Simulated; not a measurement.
# CoCl2O2H4Ti2N2Br2, PBE: a self-consistent calculation at fixed positions

Program: an electronic-structure code (development build), plane waves with its own PAW datasets. The cell is a stack of two films. It was generated, and needn't be a real material.

## Input

Lengths are in Å, energies in eV and positions fractional. Keys for the starting density, mixing and convergence are left out.

```yaml
crystal:
  lattice:
    - [4.83863, 0.011428, 0.009471]
    - [0.163611, 3.50221, -0.000448]
    - [0.028078, -0.003069, 14.380545]
  atoms:
    - { symbol: Co, position: [0.0158, 0.430698, 0.05332], spin: 3.0 }
    - { symbol: Cl, position: [0.2201, 0.930841, 0.160923], spin: 0.0 }
    - { symbol: Cl, position: [0.642994, 0.124431, 0.406102], spin: 0.0 }
    - { symbol: O, position: [0.735075, 0.524598, 0.166624], spin: 0.0 }
    - { symbol: O, position: [0.137544, 0.566405, 0.409001], spin: 0.0 }
    - { symbol: H, position: [0.729509, 0.352766, 0.243937], spin: 0.0 }
    - { symbol: H, position: [0.584703, 0.615237, 0.156343], spin: 0.0 }
    - { symbol: H, position: [0.14424, 0.679174, 0.331029], spin: 0.0 }
    - { symbol: H, position: [0.28914, 0.420117, 0.418044], spin: 0.0 }
    - { symbol: Ti, position: [0.69629, 0.418864, 0.622042], spin: 1.0 }
    - { symbol: Ti, position: [0.207556, 0.914885, 0.559203], spin: 1.0 }
    - { symbol: "N", position: [0.687671, 0.924452, 0.562441], spin: 0.0 }
    - { symbol: "N", position: [0.20859, 0.42852, 0.612957], spin: 0.0 }
    - { symbol: Br, position: [0.687302, 0.928703, 0.745392], spin: 0.0 }
    - { symbol: Br, position: [0.2072, 0.421158, 0.905257], spin: 0.0 }
kpoints:
  mp_grid: { grid: [4, 5, 2], shift: [0.0, 0.5, 0.0] }
magnetization:
  spin_polarized: true
scf:
  occupations: { method: fermi_dirac }
hamiltonian:
  pseudopotentials: { kind: paw }
  xc: pbe
total_charge: -1
basis:
  ecutwfc: 420
```

## Result

- Free energy: -19814.6693 eV per cell, -1320.9780 eV per atom (its zero depends on the PAW datasets)
- Energy extrapolated to zero smearing: -19814.5827 eV per cell
- Valence electrons: 96
- k-points at the start of the run: 22
- Spin: collinear
- Total spin moment of the cell: about 2.6 μB

Electrons near each atom are the smooth valence density's integral over a sphere (radii in Å: Co 1.39, Cl 1.28, O 0.95, H 0.66, Ti 1.40, N 1.02, Br 1.40). The spheres may overlap, only waves up to 11 Å⁻¹ are summed, and the values aren't ionic charges. The spin moments are the program's own, from other spheres that don't overlap.

| Atom | Electrons | Spin moment, μB |
|---|---|---|
| Co 1 | 16.17 | 2.13 |
| Cl 2 | 6.26 | 0.07 |
| Cl 3 | 6.23 | 0.00 |
| O 4 | 6.00 | 0.01 |
| O 5 | 5.91 | 0.00 |
| H 6 | 0.54 | 0.00 |
| H 7 | 1.65 | 0.00 |
| H 8 | 0.62 | 0.00 |
| H 9 | 1.33 | 0.00 |
| Ti 10 | 11.41 | 0.00 |
| Ti 11 | 11.25 | 0.00 |
| N 12 | 4.86 | 0.00 |
| N 13 | 4.90 | 0.00 |
| Br 14 | 6.23 | 0.00 |
| Br 15 | 6.12 | 0.08 |

Long-wave Fourier components of the smooth valence density, as its integral over the cell times exp(-iG·r), in electrons:

| h k l | d, Å | Re | Im |
|---|---|---|---|
| 0 0 1 | 14.380 | -11.1 | 1.46 |
| 0 0 2 | 7.190 | 19.0 | -29.4 |
| 1 0 0 | 4.833 | 13.0 | -2.01 |
| 0 0 3 | 4.793 | 1.11 | -0.61 |
| 1 0 1 | 4.587 | 11.8 | -10.1 |
| 1 0 -1 | 4.576 | 18.5 | 4.10 |
| 1 0 2 | 4.018 | 19.8 | -17.4 |
| 1 0 -2 | 4.004 | 7.68 | -6.39 |
| 0 0 4 | 3.595 | -19.4 | -8.70 |
| 0 1 0 | 3.502 | -16.2 | -3.85 |
| 1 0 3 | 3.410 | 10.2 | -6.08 |
| 0 1 -1 | 3.403 | -15.5 | -10.7 |
| 0 1 1 | 3.402 | -13.7 | -0.81 |
| 1 0 -3 | 3.397 | 0.85 | 13.7 |

This state isn't known to be the ground state.
